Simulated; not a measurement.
# Ge4Cu2, PBE with spin-orbit coupling: a self-consistent calculation at fixed positions

Program: an electronic-structure code (development build), plane waves with its own PAW datasets. The cell is a known structure type with other elements put in, at an estimated volume. It was generated, and needn't be a real material.

## Input

Lengths are in Å, energies in eV and positions fractional. Keys for the starting density, mixing and convergence are left out.

```yaml
crystal:
  lattice:
    - [3.667303, 0.0, 0.0]
    - [1.833652, -7.246439, 0.0]
    - [0.0, 0.0, -3.639527]
  atoms:
    - { symbol: Ge, position: [0.75, 0.5, 0.75] }
    - { symbol: Ge, position: [0.25, 0.5, 0.25] }
    - { symbol: Cu, position: [0.106, 0.788, 0.75], spin: 1, spin_axis: [0.0, 0.0, -1.0] }
    - { symbol: Cu, position: [0.894, 0.212, 0.25], spin: 1, spin_axis: [0.0, 0.0, -1.0] }
    - { symbol: Ge, position: [0.441, 0.118, 0.75] }
    - { symbol: Ge, position: [0.559, 0.882, 0.25] }
kpoints:
  mp_grid: { grid: [5, 3, 5], shift: [0.5, 0.5, 0.0] }
magnetization:
  noncollinear: true
  spin_orbit: true
scf:
  occupations: { method: gaussian, width: 0.0627 }
hamiltonian:
  pseudopotentials: { kind: paw_fr }
  xc: pbe
basis:
  ecutwfc: 420
```

## Result

- Free energy: -30429.3070 eV per cell, -5071.5512 eV per atom (its zero depends on the PAW datasets)
- Energy extrapolated to zero smearing: -30429.3054 eV per cell
- Valence electrons: 94
- k-points at the start of the run: 24
- Spin: spinor wavefunctions, with every site's spin moment under 0.01 μB

Electrons near each atom are the smooth valence density's integral over a sphere (radii in Å: Ge 1.40, Cu 1.40). The spheres may overlap, only waves up to 11 Å⁻¹ are summed, and the values aren't ionic charges.

| Atom | Electrons |
|---|---|
| Ge 1 | 12.95 |
| Ge 2 | 12.95 |
| Cu 3 | 18.47 |
| Cu 4 | 18.47 |
| Ge 5 | 12.99 |
| Ge 6 | 12.99 |

Long-wave Fourier components of the smooth valence density, as its integral over the cell times exp(-iG·r), in electrons:

| h k l | d, Å | Re | Im |
|---|---|---|---|
| 0 1 0 | 7.246 | 1.76 | 0.00 |
| 0 2 0 | 3.623 | -4.77 | 0.00 |
| 1 0 0 | 3.555 | 4.87 | 0.00 |
| 1 1 0 | 3.555 | 4.86 | 0.00 |
| 0 1 1 | 3.252 | -15.6 | 0.00 |
| 0 1 -1 | 3.252 | 15.6 | 0.00 |
| 1 2 0 | 2.921 | -20.3 | 0.00 |
| 1 -1 0 | 2.921 | -20.3 | 0.00 |
| 0 2 1 | 2.568 | 5.11 | 0.00 |
| 0 2 -1 | 2.568 | -5.11 | 0.00 |
| 1 0 1 | 2.543 | 5.43 | 0.00 |
| 1 0 -1 | 2.543 | -5.43 | 0.00 |
| 1 1 1 | 2.543 | -5.42 | 0.00 |
| 1 1 -1 | 2.543 | 5.42 | 0.00 |

This state isn't known to be the ground state.
